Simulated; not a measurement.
# Co2C, r2SCAN: a self-consistent calculation at fixed positions

Program: an electronic-structure code (development build), plane waves with its own PAW datasets. The system is an isolated atom, molecule or cluster in a periodic box.

## Input

Lengths are in Å, energies in eV and positions fractional. Keys for the starting density, mixing and convergence are left out.

```yaml
crystal:
  lattice:
    - [15.994705, 0.0, 0.0]
    - [0.0, 15.994705, 0.0]
    - [0.0, 0.0, 15.994705]
  atoms:
    - { symbol: Co, position: [0.5, 0.5, 0.5], spin: 3 }
    - { symbol: C, position: [0.5, 0.60848705, 0.5] }
    - { symbol: Co, position: [0.5, 0.716974101, 0.5], spin: 3 }
kpoints:
  mp_grid: { grid: [1, 1, 1], shift: [0.0, 0.0, 0.0] }
magnetization:
  spin_polarized: true
scf:
  occupations: { method: fermi_dirac, width: 0.0107 }
hamiltonian:
  pseudopotentials: { kind: paw }
  xc: r2scan
basis:
  ecutwfc: 500
```

## Result

- Free energy: -10504.8916 eV per cell, -3501.6305 eV per atom (its zero depends on the PAW datasets)
- Energy extrapolated to zero smearing: -10504.8916 eV per cell
- Valence electrons: 38
- k-points at the start of the run: 1 (the crystal's symmetry wasn't imposed)
- Spin: collinear
- Total spin moment of the cell: about 0.0 μB

Electrons near each atom are the smooth valence density's integral over a sphere (radii in Å: Co 1.39, C 1.06). The spheres may overlap, only waves up to 11 Å⁻¹ are summed, and the values aren't ionic charges. The spin moments are the program's own, from other spheres that don't overlap.

| Atom | Electrons | Spin moment, μB |
|---|---|---|
| Co 1 | 16.42 | 1.57 |
| C 2 | 3.79 | 0.00 |
| Co 3 | 16.42 | -1.57 |

Long-wave Fourier components of the smooth valence density, as its integral over the cell times exp(-iG·r), in electrons:

| h k l | d, Å | Re | Im |
|---|---|---|---|
| 0 0 1 | 15.995 | -37.4 | 0.00 |
| 0 1 0 | 15.995 | -23.4 | 19.0 |
| 1 0 0 | 15.995 | -37.4 | 0.00 |
| 0 1 1 | 11.310 | 23.1 | -18.7 |
| 0 1 -1 | 11.310 | 23.1 | -18.7 |
| 1 0 1 | 11.310 | 36.9 | 0.00 |
| 1 0 -1 | 11.310 | 36.9 | 0.00 |
| 1 1 0 | 11.310 | 23.1 | -18.7 |
| 1 -1 0 | 11.310 | 23.1 | 18.7 |
| 1 1 1 | 9.235 | -22.7 | 18.5 |
| 1 1 -1 | 9.235 | -22.7 | 18.5 |
| 1 -1 1 | 9.235 | -22.7 | -18.5 |
| 1 -1 -1 | 9.235 | -22.7 | -18.5 |
| 0 0 2 | 7.997 | 35.9 | 0.00 |

This state isn't known to be the ground state.
